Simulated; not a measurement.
# Fe4C4O11, PBE +U: a self-consistent calculation at fixed positions

Program: an electronic-structure code (development build), plane waves with its own PAW datasets. The cell is a crystal's, with a point defect. It was generated, and needn't be a real material.

## Input

Lengths are in Å, energies in eV and positions fractional. Keys for the starting density, mixing and convergence are left out.

```yaml
crystal:
  lattice:
    - [6.611858, 3.734537, 0.044806]
    - [-2.148279, 1.198075, 4.302631]
    - [2.185394, -3.702393, 0.051867]
  atoms:
    - { symbol: Fe, position: [0.013512, 0.011067, 0.987133], spin: 4.0 }
    - { symbol: Fe, position: [0.506074, 0.001801, 0.531987], spin: -4.0 }
    - { symbol: Fe, position: [0.237582, 0.478015, 0.759057], spin: -4.0 }
    - { symbol: Fe, position: [0.746166, 0.522716, 0.267447], spin: 4.0 }
    - { symbol: C, position: [0.119173, 0.711518, 0.342409] }
    - { symbol: C, position: [0.614354, 0.745677, 0.860072] }
    - { symbol: C, position: [0.38978, 0.278993, 0.101337] }
    - { symbol: C, position: [0.885423, 0.27397, 0.632043] }
    - { symbol: O, position: [0.276258, 0.753747, 0.525159] }
    - { symbol: O, position: [0.753407, 0.73211, 0.035704] }
    - { symbol: O, position: [0.129012, 0.819561, 0.098006] }
    - { symbol: O, position: [0.612775, 0.776678, 0.604493] }
    - { symbol: O, position: [0.987172, 0.762744, 0.497619] }
    - { symbol: O, position: [0.202357, 0.225453, 0.958133] }
    - { symbol: O, position: [0.746694, 0.249351, 0.440533] }
    - { symbol: O, position: [0.373664, 0.246388, 0.41487] }
    - { symbol: O, position: [0.859852, 0.238241, 0.911781] }
    - { symbol: O, position: [0.030452, 0.244929, 0.444234] }
    - { symbol: O, position: [0.534558, 0.251649, 0.986705] }
kpoints:
  mp_grid: { grid: [3, 4, 5], shift: [0.0, 0.0, 0.0] }
magnetization:
  spin_polarized: true
scf:
  occupations: { method: fermi_dirac, width: 0.0109 }
hamiltonian:
  pseudopotentials: { kind: paw }
  xc: pbe
  hubbard:
    sites: [{ species: Fe, l: d, u_eff: 2.42 }]
    projectors: all-electron-ortho-atomic
total_charge: 2
basis:
  ecutwfc: 420
```

## Result

- Free energy: -25167.7606 eV per cell, -1324.6190 eV per atom (its zero depends on the PAW datasets)
- Energy extrapolated to zero smearing: -25167.7606 eV per cell
- Valence electrons: 144
- k-points at the start of the run: 31
- Spin: collinear
- Total spin moment of the cell: about -6.0 μB

Electrons near each atom are the smooth valence density's integral over a sphere (radii in Å: Fe 1.40, C 1.06, O 0.95). The spheres may overlap, only waves up to 11 Å⁻¹ are summed, and the values aren't ionic charges. The spin moments are the program's own, from other spheres that don't overlap.

| Atom | Electrons | Spin moment, μB |
|---|---|---|
| Fe 1 | 18.43 | 0.63 |
| Fe 2 | 17.13 | -2.68 |
| Fe 3 | 16.60 | -2.88 |
| Fe 4 | 17.59 | 0.06 |
| C 5 | 5.74 | -0.01 |
| C 6 | 5.33 | 0.04 |
| C 7 | 5.26 | -0.01 |
| C 8 | 5.63 | -0.01 |
| O 9 | 5.94 | -0.04 |
| O 10 | 5.96 | 0.02 |
| O 11 | 6.05 | -0.03 |
| O 12 | 6.30 | 0.03 |
| O 13 | 6.13 | 0.00 |
| O 14 | 6.06 | 0.00 |
| O 15 | 6.04 | -0.02 |
| O 16 | 5.86 | -0.05 |
| O 17 | 5.99 | -0.01 |
| O 18 | 6.00 | -0.04 |
| O 19 | 6.17 | -0.03 |

Long-wave Fourier components of the smooth valence density, as its integral over the cell times exp(-iG·r), in electrons:

| h k l | d, Å | Re | Im |
|---|---|---|---|
| 1 0 0 | 7.310 | 6.28 | 0.22 |
| 0 1 0 | 4.335 | 2.92 | -6.62 |
| 1 -1 0 | 4.269 | 4.12 | -4.11 |
| 0 0 1 | 3.887 | -4.39 | 1.74 |
| 0 1 -1 | 3.815 | -0.50 | -10.1 |
| 2 0 0 | 3.655 | -3.90 | -9.92 |
| 1 -1 1 | 3.596 | -0.69 | -7.36 |
| 1 0 -1 | 3.582 | 2.33 | 2.19 |
| 1 1 0 | 3.352 | -2.34 | -0.99 |
| 1 0 1 | 3.300 | 34.7 | -4.28 |
| 2 -1 0 | 3.262 | 29.4 | 0.88 |
| 1 1 -1 | 3.202 | 30.1 | 5.71 |
| 2 -1 1 | 2.847 | 2.73 | 5.89 |
| 2 0 -1 | 2.804 | -5.15 | -8.87 |

This state isn't known to be the ground state.
